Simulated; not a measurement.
# NdCuGa3, r2SCAN +U: a self-consistent calculation at fixed positions

Program: an electronic-structure code (development build), plane waves with its own PAW datasets. The cell is strained, with displaced atoms. It was generated, and needn't be a real material.

## Input

Lengths are in Å, energies in eV and positions fractional. Keys for the starting density, mixing and convergence are left out.

```yaml
crystal:
  lattice:
    - [-0.015549, 4.26055, 0.002359]
    - [4.292175, -0.015549, 0.008579]
    - [2.12769, 2.11958, -5.291925]
  atoms:
    - { symbol: Nd, position: [0.576388, 0.555414, 0.861881], spin: 3.0 }
    - { symbol: Cu, position: [0.13629, 0.170938, 0.665731], spin: 1.0 }
    - { symbol: Ga, position: [0.945426, 0.950339, 0.10299] }
    - { symbol: Ga, position: [0.819357, 0.333085, 0.349397] }
    - { symbol: Ga, position: [0.301918, 0.844521, 0.35527] }
kpoints:
  mp_grid: { grid: [5, 5, 4], shift: [0.0, 0.0, 0.5] }
magnetization:
  spin_polarized: true
scf:
  occupations: { method: fermi_dirac }
hamiltonian:
  pseudopotentials: { kind: paw }
  xc: r2scan
  hubbard:
    projectors: all-electron-ortho-atomic
    sites: [{ species: Nd, l: f, u: 3.28, j: 0.6 }]
basis:
  ecutwfc: 500
```

## Result

- Free energy: -25350.1960 eV per cell, -5070.0392 eV per atom (its zero depends on the PAW datasets)
- Energy extrapolated to zero smearing: -25350.1688 eV per cell
- Valence electrons: 72
- k-points at the start of the run: 50
- Spin: collinear
- Total spin moment of the cell: about 3.1 μB

Electrons near each atom are the smooth valence density's integral over a sphere (radii in Å: Nd 1.40, Cu 1.40, Ga 1.40). The spheres may overlap, only waves up to 11 Å⁻¹ are summed, and the values aren't ionic charges. The spin moments are the program's own, from other spheres that don't overlap.

| Atom | Electrons | Spin moment, μB |
|---|---|---|
| Nd 1 | 11.39 | 3.05 |
| Cu 2 | 18.62 | 0.00 |
| Ga 3 | 12.39 | -0.01 |
| Ga 4 | 12.08 | -0.01 |
| Ga 5 | 12.09 | -0.01 |

Eigenvalues of the Hubbard occupation matrices (spin up; spin down):

- Nd 1 4f: 0.01 0.01 0.01 0.02 1.00 1.00 1.00; 0.00 0.00 0.01 0.01 0.01 0.01 0.01

Long-wave Fourier components of the smooth valence density, as its integral over the cell times exp(-iG·r), in electrons:

| h k l | d, Å | Re | Im |
|---|---|---|---|
| 0 0 1 | 5.297 | -6.49 | -2.01 |
| 0 1 0 | 3.984 | 10.2 | -8.54 |
| 0 1 1 | 3.973 | 9.70 | 5.76 |
| 1 0 0 | 3.954 | 13.8 | -5.19 |
| 1 0 1 | 3.951 | 6.51 | 8.61 |
| 1 -1 0 | 3.035 | 11.9 | -0.64 |
| 1 1 1 | 3.013 | 11.7 | 3.01 |
| 0 1 -1 | 2.732 | -11.0 | 13.1 |
| 0 1 2 | 2.722 | -9.80 | -11.3 |
| 1 0 -1 | 2.720 | -10.5 | 11.3 |
| 1 0 2 | 2.717 | -10.3 | -14.8 |
| 0 0 2 | 2.649 | -10.1 | 1.42 |
| 1 -1 1 | 2.636 | 9.15 | 23.8 |
| 1 -1 -1 | 2.631 | 17.6 | -23.6 |

This state isn't known to be the ground state. An open f shell has many self-consistent states, and a run often ends in a higher one.
